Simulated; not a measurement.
# K2CdSe2O6, PBE: a self-consistent calculation at fixed positions

Program: an electronic-structure code (development build), plane waves with its own PAW datasets. The cell is a slab in vacuum. It was generated, and needn't be a real material.

## Input

Lengths are in Å, energies in eV and positions fractional. Keys for the starting density, mixing and convergence are left out.

```yaml
crystal:
  lattice:
    - [5.737405, 0.0, 0.0]
    - [-2.895649, 6.40071, 0.0]
    - [0.0, 0.0, 15.899608]
  atoms:
    - { symbol: K, position: [0.913918, 0.354818, 0.092355] }
    - { symbol: K, position: [0.483456, 0.465872, 0.208398] }
    - { symbol: Cd, position: [0.201306, 0.898207, 0.14746] }
    - { symbol: Se, position: [0.681454, 0.858067, 0.037293] }
    - { symbol: Se, position: [0.717689, 0.967158, 0.256599] }
    - { symbol: O, position: [0.378834, 0.713093, 0.071383] }
    - { symbol: O, position: [0.836952, 0.725701, 0.067732] }
    - { symbol: O, position: [0.043201, 0.610921, 0.224139] }
    - { symbol: O, position: [0.02743, 0.104729, 0.225232] }
    - { symbol: O, position: [0.349153, 0.20756, 0.067961] }
    - { symbol: O, position: [0.544072, 0.102096, 0.22213] }
kpoints:
  mp_grid: { grid: [4, 3, 1], shift: [0.5, 0.0, 0.0] }
magnetization:
  spin_polarized: false
scf:
  occupations: { method: fermi_dirac, width: 0.1001 }
  lower_state_search: "off"
hamiltonian:
  pseudopotentials: { kind: paw }
  xc: pbe
basis:
  ecutwfc: 420
```

## Result

- Free energy: -25664.6840 eV per cell, -2333.1531 eV per atom (its zero depends on the PAW datasets)
- Energy extrapolated to zero smearing: -25664.4915 eV per cell
- Valence electrons: 106
- k-points at the start of the run: 6
- Spin: not polarised

Electrons near each atom are the smooth valence density's integral over a sphere (radii in Å: K 1.40, Cd 1.40, Se 1.40, O 0.95). The spheres may overlap, only waves up to 11 Å⁻¹ are summed, and the values aren't ionic charges.

| Atom | Electrons |
|---|---|
| K 1 | 7.84 |
| K 2 | 7.84 |
| Cd 3 | 18.72 |
| Se 4 | 16.40 |
| Se 5 | 15.94 |
| O 6 | 5.68 |
| O 7 | 5.79 |
| O 8 | 5.40 |
| O 9 | 5.64 |
| O 10 | 5.35 |
| O 11 | 5.66 |

Long-wave Fourier components of the smooth valence density, as its integral over the cell times exp(-iG·r), in electrons:

| h k l | d, Å | Re | Im |
|---|---|---|---|
| 0 0 1 | 15.900 | 55.2 | -73.4 |
| 0 0 2 | 7.950 | -15.8 | -53.8 |
| 0 1 0 | 6.401 | 29.1 | 19.4 |
| 0 1 1 | 5.938 | 19.4 | -5.87 |
| 0 1 -1 | 5.938 | 2.62 | 37.6 |
| 0 0 3 | 5.300 | -13.7 | -4.69 |
| 1 -1 0 | 5.244 | 0.43 | 6.33 |
| 1 0 0 | 5.227 | -3.02 | 7.42 |
| 0 1 2 | 4.986 | 1.86 | -0.37 |
| 0 1 -2 | 4.986 | -21.1 | 18.3 |
| 1 -1 1 | 4.980 | 3.59 | 3.40 |
| 1 -1 -1 | 4.980 | 1.31 | -3.09 |
| 1 0 1 | 4.966 | -0.55 | 0.60 |
| 1 0 -1 | 4.966 | -4.07 | 1.24 |

This state isn't known to be the ground state.
